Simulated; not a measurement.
# ClBi2O4Yb, PBE: a self-consistent calculation at fixed positions

Program: an electronic-structure code (development build), plane waves with its own PAW datasets. The cell is strained, with displaced atoms. It was generated, and needn't be a real material.

## Input

Lengths are in Å, energies in eV and positions fractional. Keys for the starting density, mixing and convergence are left out.

```yaml
crystal:
  lattice:
    - [3.790124, 0.084905, -0.014935]
    - [0.084905, 3.924962, -0.00172]
    - [-0.03456, -0.00398, 9.398884]
  atoms:
    - { symbol: Cl, position: [0.030644, 0.998593, 0.488644] }
    - { symbol: Bi, position: [0.473225, 0.509257, 0.710772] }
    - { symbol: Bi, position: [0.480019, 0.526274, 0.295692] }
    - { symbol: O, position: [0.474529, 0.99749, 0.848541] }
    - { symbol: O, position: [0.991657, 0.509972, 0.847483] }
    - { symbol: O, position: [0.536139, 0.95727, 0.14965] }
    - { symbol: O, position: [0.035979, 0.51214, 0.145053] }
    - { symbol: Yb, position: [0.002273, 0.011947, 0.980246] }
kpoints:
  mp_grid: { grid: [5, 5, 2], shift: [0.5, 0.0, 0.5] }
magnetization:
  spin_polarized: true
scf:
  occupations: { method: fermi_dirac }
hamiltonian:
  pseudopotentials: { kind: paw }
  xc: pbe
basis:
  ecutwfc: 420
```

## Result

- Free energy: -41940.8044 eV per cell, -5242.6005 eV per atom (its zero depends on the PAW datasets)
- Energy extrapolated to zero smearing: -41940.7208 eV per cell
- Valence electrons: 85
- k-points at the start of the run: 25
- Spin: collinear
- Total spin moment of the cell: about 0.9 μB

Electrons near each atom are the smooth valence density's integral over a sphere (radii in Å: Cl 1.28, Bi 1.40, O 0.95, Yb 1.40). The spheres may overlap, only waves up to 11 Å⁻¹ are summed, and the values aren't ionic charges. The spin moments are the program's own, from other spheres that don't overlap.

| Atom | Electrons | Spin moment, μB |
|---|---|---|
| Cl 1 | 6.19 | 0.00 |
| Bi 2 | 12.63 | 0.00 |
| Bi 3 | 12.64 | 0.00 |
| O 4 | 5.67 | 0.02 |
| O 5 | 5.66 | 0.01 |
| O 6 | 5.57 | 0.09 |
| O 7 | 5.57 | 0.07 |
| Yb 8 | 22.02 | 0.71 |

Long-wave Fourier components of the smooth valence density, as its integral over the cell times exp(-iG·r), in electrons:

| h k l | d, Å | Re | Im |
|---|---|---|---|
| 0 0 1 | 9.399 | 22.7 | 2.63 |
| 0 0 2 | 4.699 | -0.96 | 6.20 |
| 0 1 0 | 3.922 | 3.73 | 2.97 |
| 1 0 0 | 3.787 | 4.01 | -4.47 |
| 0 1 -1 | 3.620 | 16.1 | -2.45 |
| 0 1 1 | 3.619 | 20.4 | 1.07 |
| 1 0 -1 | 3.522 | 17.6 | -1.12 |
| 1 0 1 | 3.504 | 19.2 | 2.93 |
| 0 0 3 | 3.133 | 6.00 | 3.81 |
| 0 1 -2 | 3.012 | 31.6 | -7.44 |
| 0 1 2 | 3.010 | 33.5 | 1.10 |
| 1 0 -2 | 2.960 | 31.8 | -2.75 |
| 1 0 2 | 2.938 | 32.6 | 4.96 |
| 1 1 0 | 2.786 | 16.2 | -1.08 |

This state isn't known to be the ground state.
